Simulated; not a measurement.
# Te4Cu2Cr, revPBE: a self-consistent calculation at fixed positions

Program: an electronic-structure code (development build), plane waves with its own PAW datasets. The cell is a crystal's, with a point defect. It was generated, and needn't be a real material.

## Input

Lengths are in Å, energies in eV and positions fractional. Keys for the starting density, mixing and convergence are left out.

```yaml
crystal:
  lattice:
    - [-0.058614, 5.762437, 0.07556]
    - [6.121591, -0.058614, 0.04958]
    - [2.982522, 2.777287, -5.907248]
  atoms:
    - { symbol: Te, position: [0.363102, 0.369841, 0.74144] }
    - { symbol: Te, position: [0.555015, 0.125285, 0.312121] }
    - { symbol: Te, position: [0.903414, 0.921071, 0.734775] }
    - { symbol: Te, position: [0.12933, 0.664808, 0.234335] }
    - { symbol: Cu, position: [0.020217, 0.034432, 0.002091] }
    - { symbol: Cu, position: [0.690866, 0.25018, 0.551565] }
    - { symbol: Cr, position: [0.471321, 0.49035, 0.997282] }
kpoints:
  mp_grid: { grid: [4, 4, 3], shift: [0.0, 0.0, 0.0] }
magnetization:
  spin_polarized: false
scf:
  occupations: { method: fermi_dirac }
  lower_state_search: "off"
hamiltonian:
  pseudopotentials: { kind: paw }
  xc: revpbe
basis:
  ecutwfc: 420
```

## Result

- Free energy: -44581.3981 eV per cell, -6368.7712 eV per atom (its zero depends on the PAW datasets)
- Energy extrapolated to zero smearing: -44581.2988 eV per cell
- Valence electrons: 116
- k-points at the start of the run: 26
- Spin: not polarised

Electrons near each atom are the smooth valence density's integral over a sphere (radii in Å: Te 1.40, Cu 1.40, Cr 1.40). The spheres may overlap, only waves up to 11 Å⁻¹ are summed, and the values aren't ionic charges.

| Atom | Electrons |
|---|---|
| Te 1 | 14.36 |
| Te 2 | 14.06 |
| Te 3 | 14.07 |
| Te 4 | 14.07 |
| Cu 5 | 18.61 |
| Cu 6 | 18.80 |
| Cr 7 | 13.07 |

Long-wave Fourier components of the smooth valence density, as its integral over the cell times exp(-iG·r), in electrons:

| h k l | d, Å | Re | Im |
|---|---|---|---|
| 0 0 1 | 5.968 | 7.42 | 6.57 |
| 0 1 0 | 5.483 | 10.0 | -23.1 |
| 0 1 1 | 5.409 | 11.5 | 16.8 |
| 1 0 0 | 5.241 | -2.09 | 4.15 |
| 1 0 1 | 5.136 | 8.18 | -20.0 |
| 1 -1 0 | 4.237 | 13.4 | -9.10 |
| 1 1 1 | 4.153 | 10.3 | -2.75 |
| 1 -1 -1 | 3.467 | 46.3 | -26.0 |
| 1 1 0 | 3.458 | 40.7 | 42.3 |
| 1 -1 1 | 3.443 | 33.7 | 44.2 |
| 1 1 2 | 3.362 | 33.5 | -46.8 |
| 0 1 -1 | 3.361 | -8.33 | 13.9 |
| 1 0 -1 | 3.314 | 21.1 | -20.8 |
| 0 1 2 | 3.311 | 0.79 | -12.3 |

This state isn't known to be the ground state.
